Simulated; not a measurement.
# Sm2Fe10, PBE: a self-consistent calculation at fixed positions

Program: an electronic-structure code (development build), plane waves with its own PAW datasets. The cell is strained, with displaced atoms. It was generated, and needn't be a real material.

## Input

Lengths are in Å, energies in eV and positions fractional. Keys for the starting density, mixing and convergence are left out.

```yaml
crystal:
  lattice:
    - [5.075889, 0.136322, 0.079399]
    - [-2.353454, 4.348873, 4.22666]
    - [2.486319, -4.34794, 4.305093]
  atoms:
    - { symbol: Sm, position: [0.012503, 0.017609, 0.996315] }
    - { symbol: Sm, position: [0.985205, 0.499185, 0.504805] }
    - { symbol: Fe, position: [0.344491, 0.839408, 0.169615] }
    - { symbol: Fe, position: [0.345147, 0.335408, 0.671001] }
    - { symbol: Fe, position: [0.667175, 0.656502, 0.326479] }
    - { symbol: Fe, position: [0.670193, 0.158136, 0.842031] }
    - { symbol: Fe, position: [0.493177, 0.24699, 0.234631] }
    - { symbol: Fe, position: [0.488693, 0.750187, 0.758651] }
    - { symbol: Fe, position: [0.490222, 0.494968, 0.998912] }
    - { symbol: Fe, position: [0.500823, 0.001721, 0.506354] }
    - { symbol: Fe, position: [0.009895, 0.497761, 0.99592] }
    - { symbol: Fe, position: [0.995412, 0.001479, 0.50959] }
kpoints:
  mp_grid: { grid: [4, 3, 3], shift: [0.5, 0.0, 0.5] }
magnetization:
  spin_polarized: false
scf:
  occupations: { method: fermi_dirac }
  lower_state_search: "off"
hamiltonian:
  pseudopotentials: { kind: paw }
  xc: pbe
basis:
  ecutwfc: 420
```

## Result

- Free energy: -61280.1563 eV per cell, -5106.6797 eV per atom (its zero depends on the PAW datasets)
- Energy extrapolated to zero smearing: -61279.0695 eV per cell
- Valence electrons: 192
- k-points at the start of the run: 18
- Spin: not polarised

Electrons near each atom are the smooth valence density's integral over a sphere (radii in Å: Sm 1.40, Fe 1.40). The spheres may overlap, only waves up to 11 Å⁻¹ are summed, and the values aren't ionic charges.

| Atom | Electrons |
|---|---|
| Sm 1 | 13.74 |
| Sm 2 | 13.70 |
| Fe 3 | 15.62 |
| Fe 4 | 15.68 |
| Fe 5 | 15.57 |
| Fe 6 | 15.74 |
| Fe 7 | 15.70 |
| Fe 8 | 15.70 |
| Fe 9 | 15.78 |
| Fe 10 | 15.68 |
| Fe 11 | 15.66 |
| Fe 12 | 15.60 |

Long-wave Fourier components of the smooth valence density, as its integral over the cell times exp(-iG·r), in electrons:

| h k l | d, Å | Re | Im |
|---|---|---|---|
| 0 0 1 | 6.136 | 3.60 | 2.06 |
| 0 1 0 | 6.129 | 0.41 | -2.80 |
| 1 0 0 | 4.500 | -32.4 | -1.39 |
| 1 0 1 | 4.418 | -1.62 | -1.71 |
| 0 1 -1 | 4.412 | -29.4 | -3.52 |
| 1 -1 0 | 4.299 | -0.59 | 0.92 |
| 1 -1 1 | 4.297 | -30.8 | 2.48 |
| 0 1 1 | 4.264 | -3.93 | -1.41 |
| 1 1 0 | 3.196 | 0.03 | -0.79 |
| 1 0 -1 | 3.152 | -2.93 | -4.00 |
| 1 1 1 | 3.138 | 14.5 | 3.46 |
| 1 0 2 | 3.068 | 19.3 | 2.85 |
| 0 0 2 | 3.068 | 17.1 | -2.06 |
| 0 2 0 | 3.065 | 20.9 | -2.34 |

This state isn't known to be the ground state.
